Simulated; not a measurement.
# TiLi7Cl8, r2SCAN +U: a self-consistent calculation at fixed positions

Program: an electronic-structure code (development build), plane waves with its own PAW datasets. The cell is a crystal's, with a point defect. It was generated, and needn't be a real material.

## Input

Lengths are in Å, energies in eV and positions fractional. Keys for the starting density, mixing and convergence are left out.

```yaml
crystal:
  lattice:
    - [0.0, 5.10127354, 5.10127354]
    - [5.10127354, 0.0, 5.10127354]
    - [5.10127354, 5.10127354, 0.0]
  atoms:
    - { symbol: Ti, position: [0.0, 0.0, 0.0], spin: 1.0 }
    - { symbol: Li, position: [0.0, 0.0, 0.5] }
    - { symbol: Li, position: [0.0, 0.5, 0.0] }
    - { symbol: Li, position: [0.0, 0.5, 0.5] }
    - { symbol: Li, position: [0.5, 0.0, 0.0] }
    - { symbol: Li, position: [0.5, 0.0, 0.5] }
    - { symbol: Li, position: [0.5, 0.5, 0.0] }
    - { symbol: Li, position: [0.5, 0.5, 0.5] }
    - { symbol: Cl, position: [0.25, 0.25, 0.25] }
    - { symbol: Cl, position: [0.25, 0.25, 0.75] }
    - { symbol: Cl, position: [0.25, 0.75, 0.25] }
    - { symbol: Cl, position: [0.25, 0.75, 0.75] }
    - { symbol: Cl, position: [0.75, 0.25, 0.25] }
    - { symbol: Cl, position: [0.75, 0.25, 0.75] }
    - { symbol: Cl, position: [0.75, 0.75, 0.25] }
    - { symbol: Cl, position: [0.75, 0.75, 0.75] }
kpoints:
  mp_grid: { grid: [3, 3, 3], shift: [0.0, 0.0, 0.0] }
magnetization:
  spin_polarized: true
scf:
  occupations: { method: gaussian, width: 0.0268 }
hamiltonian:
  pseudopotentials: { kind: paw }
  xc: r2scan
  hubbard:
    projectors: all-electron-ortho-atomic
    sites: [{ species: Ti, l: d, u_eff: 3.17 }]
basis:
  ecutwfc: 500
total_charge: 2
```

## Result

- Free energy: -12649.3915 eV per cell, -790.5870 eV per atom (its zero depends on the PAW datasets)
- Energy extrapolated to zero smearing: -12649.3915 eV per cell
- Valence electrons: 87
- k-points at the start of the run: 14 (the crystal's symmetry wasn't imposed)
- Spin: collinear
- Total spin moment of the cell: about 1.0 μB

Electrons near each atom are the smooth valence density's integral over a sphere (radii in Å: Ti 1.40, Li 1.40, Cl 1.28). The spheres may overlap, only waves up to 11 Å⁻¹ are summed, and the values aren't ionic charges. The spin moments are the program's own, from other spheres that don't overlap.

| Atom | Electrons | Spin moment, μB |
|---|---|---|
| Ti 1 | 10.32 | 0.90 |
| Li 2 | 2.63 | 0.00 |
| Li 3 | 2.63 | 0.00 |
| Li 4 | 2.63 | 0.00 |
| Li 5 | 2.63 | 0.00 |
| Li 6 | 2.63 | 0.00 |
| Li 7 | 2.63 | 0.00 |
| Li 8 | 2.57 | 0.00 |
| Cl 9 | 6.25 | 0.00 |
| Cl 10 | 6.25 | -0.01 |
| Cl 11 | 6.25 | -0.01 |
| Cl 12 | 6.25 | 0.00 |
| Cl 13 | 6.25 | 0.00 |
| Cl 14 | 6.25 | -0.01 |
| Cl 15 | 6.25 | -0.01 |
| Cl 16 | 6.25 | 0.00 |

Eigenvalues of the Hubbard occupation matrices (spin up; spin down):

- Ti 1 3d: 0.07 0.07 0.21 0.24 0.99; 0.04 0.06 0.06 0.19 0.19

Long-wave Fourier components of the smooth valence density, as its integral over the cell times exp(-iG·r), in electrons:

| h k l | d, Å | Re | Im |
|---|---|---|---|
| 0 0 1 | 5.890 | 7.56 | 0.00 |
| 0 1 0 | 5.890 | 7.56 | 0.00 |
| 1 0 0 | 5.890 | 7.54 | 0.00 |
| 1 1 1 | 5.890 | 7.54 | 0.00 |
| 0 1 1 | 5.101 | 6.79 | 0.00 |
| 1 0 1 | 5.101 | 6.87 | 0.00 |
| 1 1 0 | 5.101 | 6.87 | 0.00 |
| 0 1 -1 | 3.607 | 6.16 | 0.00 |
| 1 0 -1 | 3.607 | 6.04 | 0.00 |
| 1 1 2 | 3.607 | 6.04 | 0.00 |
| 1 -1 0 | 3.607 | 6.04 | 0.00 |
| 1 2 1 | 3.607 | 6.04 | 0.00 |
| 2 1 1 | 3.607 | 6.00 | 0.00 |
| 0 1 2 | 3.076 | 5.36 | 0.00 |

This state isn't known to be the ground state.
